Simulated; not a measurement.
# IrScBa2O6, PBE +U with spin-orbit coupling: a self-consistent calculation at fixed positions

Program: an electronic-structure code (development build), plane waves with its own PAW datasets. The cell is a known structure type with other elements put in, at an estimated volume. It was generated, and needn't be a real material.

## Input

Lengths are in Å, energies in eV and positions fractional. Keys for the starting density, mixing and convergence are left out.

```yaml
crystal:
  lattice:
    - [0.0, 4.0631352, 4.0631352]
    - [4.0631352, 0.0, 4.0631352]
    - [4.0631352, 4.0631352, 0.0]
  atoms:
    - { symbol: Ir, position: [0.0, 0.0, 0.0] }
    - { symbol: Sc, position: [0.5, 0.5, 0.5] }
    - { symbol: Ba, position: [0.25, 0.25, 0.25] }
    - { symbol: Ba, position: [0.75, 0.75, 0.75] }
    - { symbol: O, position: [0.760882286, 0.239117714, 0.239117714] }
    - { symbol: O, position: [0.239117714, 0.760882286, 0.760882286] }
    - { symbol: O, position: [0.239117714, 0.760882286, 0.239117714] }
    - { symbol: O, position: [0.760882286, 0.239117714, 0.760882286] }
    - { symbol: O, position: [0.239117714, 0.239117714, 0.760882286] }
    - { symbol: O, position: [0.760882286, 0.760882286, 0.239117714] }
kpoints:
  mp_grid: { grid: [4, 4, 4], shift: [0.0, 0.0, 0.0] }
magnetization:
  noncollinear: true
  spin_orbit: true
scf:
  occupations: { method: fermi_dirac }
hamiltonian:
  pseudopotentials: { kind: paw_fr }
  xc: pbe
  hubbard:
    projectors: all-electron-ortho-atomic
    sites: [{ species: Ir, l: d, u_eff: 2.13 }]
basis:
  ecutwfc: 420
```

## Result

- Free energy: -29423.6027 eV per cell, -2942.3603 eV per atom (its zero depends on the PAW datasets)
- Energy extrapolated to zero smearing: -29423.5681 eV per cell
- Valence electrons: 84
- k-points at the start of the run: 8
- Spin: spinor wavefunctions, with every site's spin moment under 0.01 μB

Electrons near each atom are the smooth valence density's integral over a sphere (radii in Å: Ir 1.40, Sc 1.40, Ba 1.40, O 0.95). The spheres may overlap, only waves up to 11 Å⁻¹ are summed, and the values aren't ionic charges.

| Atom | Electrons |
|---|---|
| Ir 1 | 16.84 |
| Sc 2 | 10.00 |
| Ba 3 | 7.42 |
| Ba 4 | 7.42 |
| O 5 | 5.72 |
| O 6 | 5.72 |
| O 7 | 5.72 |
| O 8 | 5.72 |
| O 9 | 5.72 |
| O 10 | 5.72 |

Eigenvalues of the Hubbard occupation matrices (spin and orbital together):

- Ir 1 5d: 0.47 0.47 0.47 0.47 0.54 0.54 0.96 0.96 0.96 0.96

Long-wave Fourier components of the smooth valence density, as its integral over the cell times exp(-iG·r), in electrons:

| h k l | d, Å | Re | Im |
|---|---|---|---|
| 0 0 1 | 4.692 | 6.99 | 0.00 |
| 0 1 0 | 4.692 | 6.99 | 0.00 |
| 1 0 0 | 4.692 | 6.99 | 0.00 |
| 1 1 1 | 4.692 | 6.99 | 0.00 |
| 0 1 1 | 4.063 | 19.7 | 0.00 |
| 1 0 1 | 4.063 | 19.7 | 0.00 |
| 1 1 0 | 4.063 | 19.7 | 0.00 |
| 1 2 1 | 2.873 | 13.0 | 0.00 |
| 2 1 1 | 2.873 | 13.0 | 0.00 |
| 0 1 -1 | 2.873 | 13.0 | 0.00 |
| 1 0 -1 | 2.873 | 13.0 | 0.00 |
| 1 1 2 | 2.873 | 13.0 | 0.00 |
| 1 -1 0 | 2.873 | 13.0 | 0.00 |
| 0 1 2 | 2.450 | 2.05 | 0.00 |

This state isn't known to be the ground state.
